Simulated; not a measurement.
# Ga8Sr4, r2SCAN: a self-consistent calculation at fixed positions

Program: an electronic-structure code (development build), plane waves with its own PAW datasets. The cell is a known structure type with other elements put in, at an estimated volume, with no exact symmetry. It was generated, and needn't be a real material.

## Input

Lengths are in Å, energies in eV and positions fractional. Keys for the starting density, mixing and convergence are left out.

```yaml
crystal:
  lattice:
    - [4.42297809, 0.0687035, -0.13139344]
    - [-2.15199078, 3.92741904, 0.1769075]
    - [-0.53873523, 0.52652473, 19.01584762]
  atoms:
    - { symbol: Ga, position: [0.343695, 0.641927, 0.16044] }
    - { symbol: Ga, position: [0.665026, 0.351839, 0.672737] }
    - { symbol: Ga, position: [0.323897, 0.661084, 0.339784] }
    - { symbol: Ga, position: [0.651108, 0.34931, 0.838756] }
    - { symbol: Sr, position: [0.013502, 0.985421, 0.997809] }
    - { symbol: Sr, position: [0.991087, 0.977321, 0.499803] }
    - { symbol: Ga, position: [0.365491, 0.673958, 0.613] }
    - { symbol: Ga, position: [0.686932, 0.287805, 0.12628] }
    - { symbol: Ga, position: [0.333408, 0.665323, 0.883319] }
    - { symbol: Ga, position: [0.660536, 0.323485, 0.388479] }
    - { symbol: Sr, position: [0.006178, 0.970977, 0.256642] }
    - { symbol: Sr, position: [0.982411, 0.969276, 0.752354] }
kpoints:
  mp_grid: { grid: [5, 5, 1], shift: [0.0, 0.5, 0.5] }
magnetization:
  spin_polarized: false
scf:
  occupations: { method: fermi_dirac }
  lower_state_search: "off"
hamiltonian:
  pseudopotentials: { kind: paw }
  xc: r2scan
basis:
  ecutwfc: 500
```

## Result

- Free energy: -44546.9197 eV per cell, -3712.2433 eV per atom (its zero depends on the PAW datasets)
- Energy extrapolated to zero smearing: -44546.7883 eV per cell
- Valence electrons: 144
- k-points at the start of the run: 13
- Spin: not polarised

Electrons near each atom are the smooth valence density's integral over a sphere (radii in Å: Ga 1.40, Sr 1.40). The spheres may overlap, only waves up to 11 Å⁻¹ are summed, and the values aren't ionic charges.

| Atom | Electrons |
|---|---|
| Ga 1 | 11.95 |
| Ga 2 | 11.96 |
| Ga 3 | 11.96 |
| Ga 4 | 11.97 |
| Sr 5 | 7.93 |
| Sr 6 | 7.95 |
| Ga 7 | 11.89 |
| Ga 8 | 11.92 |
| Ga 9 | 11.92 |
| Ga 10 | 11.91 |
| Sr 11 | 8.12 |
| Sr 12 | 8.12 |

Long-wave Fourier components of the smooth valence density, as the integral over the cell of the density times exp(-iG·r), in electrons:

| h k l | d, Å | Re | Im |
|---|---|---|---|
| 0 0 1 | 18.968 | -0.49 | 0.20 |
| 0 0 2 | 9.484 | -18.2 | 2.12 |
| 0 0 3 | 6.323 | -2.66 | -1.48 |
| 0 0 4 | 4.742 | -40.1 | 3.50 |
| 0 1 0 | 3.956 | -17.6 | 2.61 |
| 0 1 1 | 3.917 | 3.98 | -3.91 |
| 1 0 0 | 3.911 | -19.4 | 1.30 |
| 1 0 -1 | 3.849 | 8.69 | 1.50 |
| 0 1 -1 | 3.829 | -2.97 | 0.69 |
| 1 0 1 | 3.812 | -6.16 | -3.39 |
| 1 -1 0 | 3.803 | -14.8 | -0.24 |
| 0 0 5 | 3.794 | -0.80 | 4.52 |
| 1 -1 -1 | 3.786 | -10.7 | -3.39 |
| 0 1 2 | 3.727 | 8.30 | 0.00 |

This state isn't known to be the ground state.
